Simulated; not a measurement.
# Bi2Cd2I2Te4, r2SCAN with spin-orbit coupling: a self-consistent calculation at fixed positions

Program: an electronic-structure code (development build), plane waves with its own PAW datasets. The cell is a known structure type with other elements put in, then strained and with its atoms displaced. It was generated, and needn't be a real material.

## Input

Lengths are in Å, energies in eV and positions fractional. Keys for the starting density, mixing and convergence are left out.

```yaml
crystal:
  lattice:
    - [-0.107716, 4.294889, 0.053077]
    - [7.181936, -2.322932, -0.073986]
    - [0.234201, -0.133065, -10.467037]
  atoms:
    - { symbol: Bi, position: [0.313798, 0.586382, 0.317843] }
    - { symbol: Bi, position: [0.698666, 0.499047, 0.671117] }
    - { symbol: Cd, position: [0.040792, 0.0297, 0.506509] }
    - { symbol: Cd, position: [0.077688, 0.032806, 0.023986] }
    - { symbol: I, position: [0.431084, 0.790816, 0.897191] }
    - { symbol: I, position: [0.555265, 0.308715, 0.115381] }
    - { symbol: Te, position: [0.87287, 0.874448, 0.24811] }
    - { symbol: Te, position: [0.067999, 0.173185, 0.721118] }
    - { symbol: Te, position: [0.331947, 0.688626, 0.572082] }
    - { symbol: Te, position: [0.678583, 0.326386, 0.447781] }
kpoints:
  mp_grid: { grid: [5, 3, 2], shift: [0.0, 0.5, 0.5] }
magnetization:
  noncollinear: true
  spin_orbit: true
scf:
  occupations: { method: fermi_dirac }
hamiltonian:
  pseudopotentials: { kind: paw_fr }
  xc: r2scan
basis:
  ecutwfc: 500
```

## Result

- Free energy: -84240.9289 eV per cell, -8424.0929 eV per atom (its zero depends on the PAW datasets)
- Energy extrapolated to zero smearing: -84240.9257 eV per cell
- Valence electrons: 168
- k-points at the start of the run: 15
- Spin: spinor wavefunctions, with every site's spin moment under 0.01 μB

Electrons near each atom are the smooth valence density's integral over a sphere (radii in Å: Bi 1.40, Cd 1.40, I 1.40, Te 1.40). The spheres may overlap, only waves up to 11 Å⁻¹ are summed, and the values aren't ionic charges.

| Atom | Electrons |
|---|---|
| Bi 1 | 12.86 |
| Bi 2 | 12.99 |
| Cd 3 | 18.75 |
| Cd 4 | 18.71 |
| I 5 | 15.10 |
| I 6 | 15.16 |
| Te 7 | 14.23 |
| Te 8 | 14.20 |
| Te 9 | 14.34 |
| Te 10 | 14.23 |

Long-wave Fourier components of the smooth valence density, as its integral over the cell times exp(-iG·r), in electrons:

| h k l | d, Å | Re | Im |
|---|---|---|---|
| 0 0 1 | 10.463 | -18.2 | -1.98 |
| 0 1 0 | 7.119 | 14.9 | -2.00 |
| 0 1 1 | 5.964 | 18.6 | -0.30 |
| 0 1 -1 | 5.810 | 18.2 | 1.61 |
| 0 0 2 | 5.231 | 18.0 | -15.2 |
| 0 1 2 | 4.273 | 4.12 | -6.01 |
| 1 -1 0 | 4.164 | 31.8 | -0.86 |
| 0 1 -2 | 4.160 | 39.0 | -9.36 |
| 1 0 0 | 4.053 | 6.71 | -8.25 |
| 1 -1 -1 | 3.912 | 14.4 | 0.89 |
| 1 -1 1 | 3.828 | -7.11 | -10.9 |
| 1 0 -1 | 3.799 | -16.5 | -6.30 |
| 1 0 1 | 3.761 | 0.84 | -3.09 |
| 0 2 0 | 3.559 | 2.33 | -2.72 |

This state isn't known to be the ground state.
